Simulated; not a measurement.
# Rh6Nd2B2, PBE: a self-consistent calculation at fixed positions

Program: an electronic-structure code (development build), plane waves with its own PAW datasets. The cell matches entry 1511263 of the Crystallography Open Database, at 1.018 times its volume per atom.

## Input

Lengths are in Å, energies in eV and positions fractional. Keys for the starting density, mixing and convergence are left out.

```yaml
crystal:
  lattice:
    - [4.23536485, 4.23536485, 0.0]
    - [0.0, 4.23536485, 4.23536485]
    - [4.23536485, 0.0, 4.23536485]
  atoms:
    - { symbol: Rh, position: [0.0, 0.5, 0.0] }
    - { symbol: Rh, position: [0.5, 0.0, 0.5] }
    - { symbol: Rh, position: [0.0, 0.0, 0.5] }
    - { symbol: Rh, position: [0.5, 0.5, 0.0] }
    - { symbol: Rh, position: [0.0, 0.5, 0.5] }
    - { symbol: Rh, position: [0.5, 0.0, 0.0] }
    - { symbol: Nd, position: [0.0, 0.0, 0.0] }
    - { symbol: Nd, position: [0.5, 0.5, 0.5] }
    - { symbol: B, position: [0.25, 0.25, 0.25] }
    - { symbol: B, position: [0.75, 0.75, 0.75] }
kpoints:
  mp_grid: { grid: [4, 4, 4], shift: [0.0, 0.0, 0.0] }
magnetization:
  spin_polarized: true
scf:
  occupations: { method: cold, width: 0.28 }
hamiltonian:
  pseudopotentials: { kind: paw }
  xc: pbe
basis:
  ecutwfc: 420
```

## Result

- Free energy: -53397.6168 eV per cell, -5339.7617 eV per atom (its zero depends on the PAW datasets)
- Energy extrapolated to zero smearing: -53397.6644 eV per cell
- Valence electrons: 136
- k-points at the start of the run: 36 (the crystal's symmetry wasn't imposed)
- Spin: collinear
- Total spin moment of the cell: about 5.5 μB

Electrons near each atom are the smooth valence density's integral over a sphere (radii in Å: Rh 1.40, Nd 1.40, B 1.15). The spheres may overlap, only waves up to 11 Å⁻¹ are summed, and the values aren't ionic charges. The spin moments are the program's own, from other spheres that don't overlap.

| Atom | Electrons | Spin moment, μB |
|---|---|---|
| Rh 1 | 16.43 | -0.09 |
| Rh 2 | 16.43 | -0.08 |
| Rh 3 | 16.43 | -0.09 |
| Rh 4 | 16.43 | -0.08 |
| Rh 5 | 16.42 | -0.09 |
| Rh 6 | 16.42 | -0.09 |
| Nd 7 | 11.65 | 2.96 |
| Nd 8 | 11.65 | 2.96 |
| B 9 | 3.32 | 0.00 |
| B 10 | 3.32 | 0.00 |

Long-wave Fourier components of the smooth valence density, as its integral over the cell times exp(-iG·r), in electrons:

| h k l | d, Å | Re | Im |
|---|---|---|---|
| 0 1 1 | 4.235 | -12.2 | 0.00 |
| 1 0 1 | 4.235 | -12.2 | 0.00 |
| 1 1 0 | 4.235 | -12.2 | 0.00 |
| 0 1 -1 | 2.995 | -5.72 | 0.00 |
| 1 0 -1 | 2.995 | -5.71 | 0.00 |
| 1 1 2 | 2.995 | -5.71 | 0.00 |
| 1 2 1 | 2.995 | -5.71 | 0.00 |
| 1 -1 0 | 2.995 | -5.71 | 0.00 |
| 2 1 1 | 2.995 | -5.71 | 0.00 |
| 0 0 2 | 2.445 | 60.1 | 0.00 |
| 0 2 0 | 2.445 | 60.1 | 0.00 |
| 2 0 0 | 2.445 | 60.1 | 0.00 |
| 2 2 2 | 2.445 | 60.1 | 0.00 |
| 0 2 2 | 2.118 | 51.8 | 0.00 |

This state isn't known to be the ground state. An open f shell has many self-consistent states, and a run often ends in a higher one.
